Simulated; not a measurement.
# CoSe2, a composed functional: a self-consistent calculation at fixed positions

Program: an electronic-structure code (development build), plane waves with its own PAW datasets. The cell is a known structure type with other elements put in, at an estimated volume. It was generated, and needn't be a real material.

## Input

Lengths are in Å, energies in eV and positions fractional. Keys for the starting density, mixing and convergence are left out.

```yaml
crystal:
  lattice:
    - [1.814564, 3.142915, 0.0]
    - [-1.814564, 3.142915, 0.0]
    - [0.0, 0.0, 5.149729]
  atoms:
    - { symbol: Co, position: [0.0, 0.0, 0.0], spin: 3.0 }
    - { symbol: Se, position: [0.3333, 0.3334, 0.25] }
    - { symbol: Se, position: [0.6667, 0.6666, 0.75] }
kpoints:
  mp_grid: { grid: [6, 6, 4], shift: [0, 0, 0] }
magnetization:
  spin_polarized: true
scf:
  occupations: { method: fermi_dirac, width: 0.0431 }
hamiltonian:
  pseudopotentials: { kind: paw }
  xc: { preset: r2scan0, exx: 0.159 }
basis:
  ecutwfc: 500
```

## Result

- Free energy: -16085.3433 eV per cell, -5361.7811 eV per atom (its zero depends on the PAW datasets)
- Energy extrapolated to zero smearing: -16085.3428 eV per cell
- Valence electrons: 49
- k-points at the start of the run: 47
- Spin: collinear
- Total spin moment of the cell: about -0.1 μB

Electrons near each atom are the smooth valence density's integral over a sphere (radii in Å: Co 1.39, Se 1.40). The spheres may overlap, only waves up to 11 Å⁻¹ are summed, and the values aren't ionic charges. The spin moments are the program's own, from other spheres that don't overlap.

| Atom | Electrons | Spin moment, μB |
|---|---|---|
| Co 1 | 16.72 | 0.35 |
| Se 2 | 14.93 | -0.16 |
| Se 3 | 14.93 | -0.16 |

Long-wave Fourier components of the smooth valence density, as the integral over the cell of the density times exp(-iG·r), in electrons:

| h k l | d, Å | Re | Im |
|---|---|---|---|
| 0 0 1 | 5.150 | 15.1 | 0.00 |
| 0 1 0 | 3.143 | 1.73 | 0.00 |
| 1 1 0 | 3.143 | 1.74 | 0.00 |
| 1 0 0 | 3.143 | 1.74 | 0.00 |
| 0 1 1 | 2.683 | -5.56 | 0.00 |
| 0 1 -1 | 2.683 | 29.2 | 0.00 |
| 1 1 1 | 2.683 | 29.2 | 0.00 |
| 1 1 -1 | 2.683 | -5.57 | 0.00 |
| 1 0 1 | 2.683 | -5.57 | 0.00 |
| 1 0 -1 | 2.683 | 29.2 | 0.00 |
| 0 0 2 | 2.575 | -7.92 | 0.00 |
| 0 1 2 | 1.992 | 17.3 | 0.00 |
| 0 1 -2 | 1.992 | 17.2 | 0.00 |
| 1 0 2 | 1.992 | 17.3 | 0.00 |

This state isn't known to be the ground state.
